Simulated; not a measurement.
# ScV2O8K3, PBE: a self-consistent calculation at fixed positions

Program: an electronic-structure code (development build), plane waves with its own PAW datasets. The cell is strained, with displaced atoms. It was generated, and needn't be a real material.

## Input

Lengths are in Å, energies in eV and positions fractional. Keys for the starting density, mixing and convergence are left out.

```yaml
crystal:
  lattice:
    - [5.51897525, 0.07047494, -0.00760054]
    - [-2.6984545, 4.80872497, 0.12636956]
    - [-0.00985652, 0.18353963, 7.43261357]
  atoms:
    - { symbol: Sc, position: [0.00629647, 0.00126923, 0.49979878] }
    - { symbol: V, position: [0.66576497, 0.33098525, 0.74508448] }
    - { symbol: V, position: [0.33566348, 0.67195478, 0.25547666] }
    - { symbol: O, position: [0.66539727, 0.32585101, 0.96060738] }
    - { symbol: O, position: [0.33529288, 0.66917347, 0.03716262] }
    - { symbol: O, position: [0.34350332, 0.17180938, 0.66187996] }
    - { symbol: O, position: [0.83101558, 0.17270473, 0.66737024] }
    - { symbol: O, position: [0.82830335, 0.65729972, 0.66712178] }
    - { symbol: O, position: [0.17369822, 0.33964305, 0.33352168] }
    - { symbol: O, position: [0.1647304, 0.83023327, 0.33350102] }
    - { symbol: O, position: [0.65950855, 0.82914475, 0.33254381] }
    - { symbol: K, position: [0.66783216, 0.33059625, 0.31463262] }
    - { symbol: K, position: [0.33339537, 0.67144011, 0.6874832] }
    - { symbol: K, position: [0.00078985, 0.00092177, 0.99887419] }
kpoints:
  mp_grid: { grid: [4, 4, 3], shift: [0.0, 0.5, 0.5] }
magnetization:
  spin_polarized: false
scf:
  occupations: { method: fermi_dirac, width: 0.0263 }
  lower_state_search: "off"
hamiltonian:
  pseudopotentials: { kind: paw }
  xc: pbe
basis:
  ecutwfc: 420
```

## Result

- Free energy: -17128.5129 eV per cell, -1223.4652 eV per atom (its zero depends on the PAW datasets)
- Energy extrapolated to zero smearing: -17128.5129 eV per cell
- Valence electrons: 112
- k-points at the start of the run: 24
- Spin: not polarised

Electrons near each atom are the smooth valence density's integral over a sphere (radii in Å: Sc 1.40, V 1.40, O 0.95, K 1.40). The spheres may overlap, only waves up to 11 Å⁻¹ are summed, and the values aren't ionic charges.

| Atom | Electrons |
|---|---|
| Sc 1 | 10.28 |
| V 2 | 15.85 |
| V 3 | 15.57 |
| O 4 | 5.77 |
| O 5 | 5.74 |
| O 6 | 5.80 |
| O 7 | 5.82 |
| O 8 | 5.84 |
| O 9 | 5.82 |
| O 10 | 5.81 |
| O 11 | 5.79 |
| K 12 | 7.91 |
| K 13 | 7.92 |
| K 14 | 7.81 |

Long-wave Fourier components of the smooth valence density, as its integral over the cell times exp(-iG·r), in electrons:

| h k l | d, Å | Re | Im |
|---|---|---|---|
| 0 0 1 | 7.426 | -14.9 | 0.10 |
| 1 0 0 | 4.847 | -3.21 | -0.18 |
| 0 1 0 | 4.838 | -2.06 | -0.19 |
| 1 -1 0 | 4.742 | -3.46 | -0.48 |
| 0 1 1 | 4.150 | 11.7 | -0.10 |
| 1 0 1 | 4.100 | -23.2 | 0.31 |
| 1 -1 -1 | 4.047 | -23.2 | 1.08 |
| 1 0 -1 | 4.019 | 11.2 | 0.39 |
| 0 1 -1 | 3.964 | -22.9 | 0.46 |
| 1 -1 1 | 3.947 | 10.8 | 0.26 |
| 0 0 2 | 3.713 | -19.6 | 0.27 |
| 0 1 2 | 3.019 | 18.9 | -0.38 |
| 1 0 2 | 2.979 | 15.0 | -0.43 |
| 1 -1 -2 | 2.963 | 15.4 | -0.37 |

This state isn't known to be the ground state.
